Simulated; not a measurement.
# F6YCs2Na, PBE: a self-consistent calculation at fixed positions

Program: an electronic-structure code (development build), plane waves with its own PAW datasets. The cell matches entry 1539464 of the Crystallography Open Database, at 1.024 times its volume per atom.

## Input

Lengths are in Å, energies in eV and positions fractional. Keys for the starting density, mixing and convergence are left out.

```yaml
crystal:
  lattice:
    - [0.0, 4.572872, 4.572872]
    - [4.572872, 0.0, 4.572872]
    - [4.572872, 4.572872, 0.0]
  atoms:
    - { symbol: F, position: [0.75, 0.25, 0.25] }
    - { symbol: F, position: [0.25, 0.75, 0.25] }
    - { symbol: F, position: [0.25, 0.75, 0.75] }
    - { symbol: F, position: [0.75, 0.25, 0.75] }
    - { symbol: F, position: [0.25, 0.25, 0.75] }
    - { symbol: F, position: [0.75, 0.75, 0.25] }
    - { symbol: "Y", position: [0.0, 0.0, 0.0] }
    - { symbol: Cs, position: [0.25, 0.25, 0.25] }
    - { symbol: Cs, position: [0.75, 0.75, 0.75] }
    - { symbol: Na, position: [0.5, 0.5, 0.5] }
kpoints:
  mp_grid: { grid: [4, 4, 4], shift: [0.0, 0.0, 0.0] }
magnetization:
  spin_polarized: false
scf:
  occupations: { method: fermi_dirac }
  lower_state_search: "off"
hamiltonian:
  pseudopotentials: { kind: paw }
  xc: pbe
basis:
  ecutwfc: 420
```

## Result

- Free energy: -21543.1193 eV per cell, -2154.3119 eV per atom (its zero depends on the PAW datasets)
- Energy extrapolated to zero smearing: -21543.1193 eV per cell
- Valence electrons: 80
- k-points at the start of the run: 8
- Spin: not polarised

Electrons near each atom are the smooth valence density's integral over a sphere (radii in Å: F 0.96, Y 1.40, Cs 1.40, Na 1.40). The spheres may overlap, only waves up to 11 Å⁻¹ are summed, and the values aren't ionic charges.

| Atom | Electrons |
|---|---|
| F 1 | 6.69 |
| F 2 | 6.69 |
| F 3 | 6.69 |
| F 4 | 6.69 |
| F 5 | 6.69 |
| F 6 | 6.69 |
| Y 7 | 8.80 |
| Cs 8 | 6.70 |
| Cs 9 | 6.70 |
| Na 10 | 8.44 |

Long-wave Fourier components of the smooth valence density, as its integral over the cell times exp(-iG·r), in electrons:

| h k l | d, Å | Re | Im |
|---|---|---|---|
| 0 0 1 | 5.280 | 0.12 | 0.00 |
| 0 1 0 | 5.280 | 0.12 | 0.00 |
| 1 0 0 | 5.280 | 0.12 | 0.00 |
| 1 1 1 | 5.280 | 0.12 | 0.00 |
| 0 1 1 | 4.573 | 17.2 | 0.00 |
| 1 0 1 | 4.573 | 17.2 | 0.00 |
| 1 1 0 | 4.573 | 17.2 | 0.00 |
| 1 2 1 | 3.233 | 7.90 | 0.00 |
| 2 1 1 | 3.233 | 7.90 | 0.00 |
| 0 1 -1 | 3.233 | 7.90 | 0.00 |
| 1 0 -1 | 3.233 | 7.90 | 0.00 |
| 1 1 2 | 3.233 | 7.90 | 0.00 |
| 1 -1 0 | 3.233 | 7.90 | 0.00 |
| 0 1 2 | 2.757 | -1.67 | 0.00 |

This state isn't known to be the ground state.
